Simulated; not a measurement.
# Bi2O9PbNb2, revPBE: a self-consistent calculation at fixed positions

Program: an electronic-structure code (development build), plane waves with its own PAW datasets. The cell is strained, with displaced atoms. It was generated, and needn't be a real material.

## Input

Lengths are in Å, energies in eV and positions fractional. Keys for the starting density, mixing and convergence are left out.

```yaml
crystal:
  lattice:
    - [-2.679098, 2.698656, 0.069622]
    - [2.905175, 0.548622, 12.984616]
    - [2.822205, 2.841477, 0.136104]
  atoms:
    - { symbol: Bi, position: [0.207331, 0.406224, 0.785159] }
    - { symbol: Bi, position: [0.79912, 0.596862, 0.198252] }
    - { symbol: O, position: [0.251332, 0.500401, 0.246882] }
    - { symbol: O, position: [0.510505, 0.998855, 0.496361] }
    - { symbol: Pb, position: [0.990911, 0.997591, 0.006085] }
    - { symbol: O, position: [0.084476, 0.174566, 0.408943] }
    - { symbol: O, position: [0.412662, 0.824848, 0.081085] }
    - { symbol: Nb, position: [0.414784, 0.825268, 0.583502] }
    - { symbol: Nb, position: [0.59051, 0.176379, 0.421208] }
    - { symbol: O, position: [0.328166, 0.644504, 0.672079] }
    - { symbol: O, position: [0.677719, 0.353216, 0.323179] }
    - { symbol: O, position: [0.911041, 0.824398, 0.595319] }
    - { symbol: O, position: [0.588634, 0.17695, 0.909777] }
    - { symbol: O, position: [0.740636, 0.496382, 0.752735] }
kpoints:
  mp_grid: { grid: [5, 2, 5], shift: [0.5, 0.0, 0.0] }
magnetization:
  spin_polarized: false
scf:
  occupations: { method: gaussian, width: 0.2418 }
  lower_state_search: "off"
hamiltonian:
  pseudopotentials: { kind: paw }
  xc: revpbe
basis:
  ecutwfc: 420
```

## Result

- Free energy: -50966.0676 eV per cell, -3640.4334 eV per atom (its zero depends on the PAW datasets)
- Energy extrapolated to zero smearing: -50966.0455 eV per cell
- Valence electrons: 124
- k-points at the start of the run: 26
- Spin: not polarised

Electrons near each atom are the smooth valence density's integral over a sphere (radii in Å: Bi 1.40, O 0.95, Pb 1.40, Nb 1.40). The spheres may overlap, only waves up to 11 Å⁻¹ are summed, and the values aren't ionic charges.

| Atom | Electrons |
|---|---|
| Bi 1 | 12.64 |
| Bi 2 | 12.58 |
| O 3 | 5.67 |
| O 4 | 5.60 |
| Pb 5 | 11.74 |
| O 6 | 5.83 |
| O 7 | 5.72 |
| Nb 8 | 11.85 |
| Nb 9 | 11.85 |
| O 10 | 5.47 |
| O 11 | 5.47 |
| O 12 | 5.83 |
| O 13 | 5.72 |
| O 14 | 5.67 |

Long-wave Fourier components of the smooth valence density, as its integral over the cell times exp(-iG·r), in electrons:

| h k l | d, Å | Re | Im |
|---|---|---|---|
| 0 1 0 | 12.922 | -1.70 | 0.22 |
| 0 2 0 | 6.461 | 8.64 | 0.62 |
| 0 3 0 | 4.308 | -19.2 | 0.67 |
| 0 1 1 | 3.992 | -8.22 | 0.37 |
| 0 0 1 | 3.911 | -9.42 | 0.34 |
| 1 0 0 | 3.780 | -9.38 | 1.20 |
| 1 -1 0 | 3.741 | -8.16 | 1.05 |
| 0 2 1 | 3.725 | -0.03 | -0.53 |
| 0 1 -1 | 3.535 | 0.14 | 1.35 |
| 1 1 0 | 3.524 | 1.09 | 1.17 |
| 1 -2 0 | 3.433 | 0.18 | 0.30 |
| 0 3 1 | 3.272 | 26.6 | -0.58 |
| 0 4 0 | 3.231 | -8.42 | 1.36 |
| 1 2 0 | 3.115 | 24.7 | -0.38 |

This state isn't known to be the ground state.
